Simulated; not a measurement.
# Br8Lu4, PBE: a self-consistent calculation at fixed positions

Program: an electronic-structure code (development build), plane waves with its own PAW datasets. The cell is a known structure type with other elements put in, at an estimated volume. It was generated, and needn't be a real material.

## Input

Lengths are in Å, energies in eV and positions fractional. Keys for the starting density, mixing and convergence are left out.

```yaml
crystal:
  lattice:
    - [8.875329, 0.0, 0.0]
    - [0.0, 11.016984, 0.0]
    - [0.0, 0.0, 4.148251]
  atoms:
    - { symbol: Br, position: [0.1194, 0.1028, 0.25] }
    - { symbol: Br, position: [0.8806, 0.8972, 0.75] }
    - { symbol: Br, position: [0.6194, 0.3972, 0.75] }
    - { symbol: Br, position: [0.3806, 0.6028, 0.25] }
    - { symbol: Br, position: [0.8417, 0.6139, 0.25] }
    - { symbol: Br, position: [0.1583, 0.3861, 0.75] }
    - { symbol: Br, position: [0.3417, 0.8861, 0.75] }
    - { symbol: Br, position: [0.6583, 0.1139, 0.25] }
    - { symbol: Lu, position: [0.1083, 0.8111, 0.25] }
    - { symbol: Lu, position: [0.8917, 0.1889, 0.75] }
    - { symbol: Lu, position: [0.6083, 0.6889, 0.75] }
    - { symbol: Lu, position: [0.3917, 0.3111, 0.25] }
kpoints:
  mp_grid: { grid: [2, 2, 4], shift: [0.5, 0.5, 0.0] }
magnetization:
  spin_polarized: false
scf:
  occupations: { method: fermi_dirac }
  lower_state_search: "off"
hamiltonian:
  pseudopotentials: { kind: paw }
  xc: pbe
basis:
  ecutwfc: 420
```

## Result

- Free energy: -81208.9495 eV per cell, -6767.4125 eV per atom (its zero depends on the PAW datasets)
- Energy extrapolated to zero smearing: -81208.7597 eV per cell
- Valence electrons: 156
- k-points at the start of the run: 3
- Spin: not polarised

Electrons near each atom are the smooth valence density's integral over a sphere (radii in Å: Br 1.40, Lu 1.40). The spheres may overlap, only waves up to 11 Å⁻¹ are summed, and the values aren't ionic charges.

| Atom | Electrons |
|---|---|
| Br 1 | 6.06 |
| Br 2 | 6.06 |
| Br 3 | 6.06 |
| Br 4 | 6.06 |
| Br 5 | 6.04 |
| Br 6 | 6.04 |
| Br 7 | 6.04 |
| Br 8 | 6.04 |
| Lu 9 | 22.60 |
| Lu 10 | 22.60 |
| Lu 11 | 22.60 |
| Lu 12 | 22.60 |

Long-wave Fourier components of the smooth valence density, as its integral over the cell times exp(-iG·r), in electrons:

| h k l | d, Å | Re | Im |
|---|---|---|---|
| 1 1 0 | 6.912 | 30.4 | 0.00 |
| 1 -1 0 | 6.912 | 30.4 | 0.00 |
| 0 2 0 | 5.508 | -53.3 | 0.00 |
| 1 2 0 | 4.680 | 39.6 | 0.00 |
| 1 -2 0 | 4.680 | -39.6 | 0.00 |
| 2 0 0 | 4.438 | 10.7 | 0.00 |
| 2 1 0 | 4.116 | 50.9 | 0.00 |
| 2 -1 0 | 4.116 | -50.9 | 0.00 |
| 1 0 1 | 3.758 | -45.1 | 0.00 |
| 1 0 -1 | 3.758 | 45.1 | 0.00 |
| 1 1 1 | 3.557 | 52.2 | 0.00 |
| 1 1 -1 | 3.557 | -52.2 | 0.00 |
| 1 -1 1 | 3.557 | -52.2 | 0.00 |
| 1 -1 -1 | 3.557 | 52.2 | 0.00 |

This state isn't known to be the ground state.
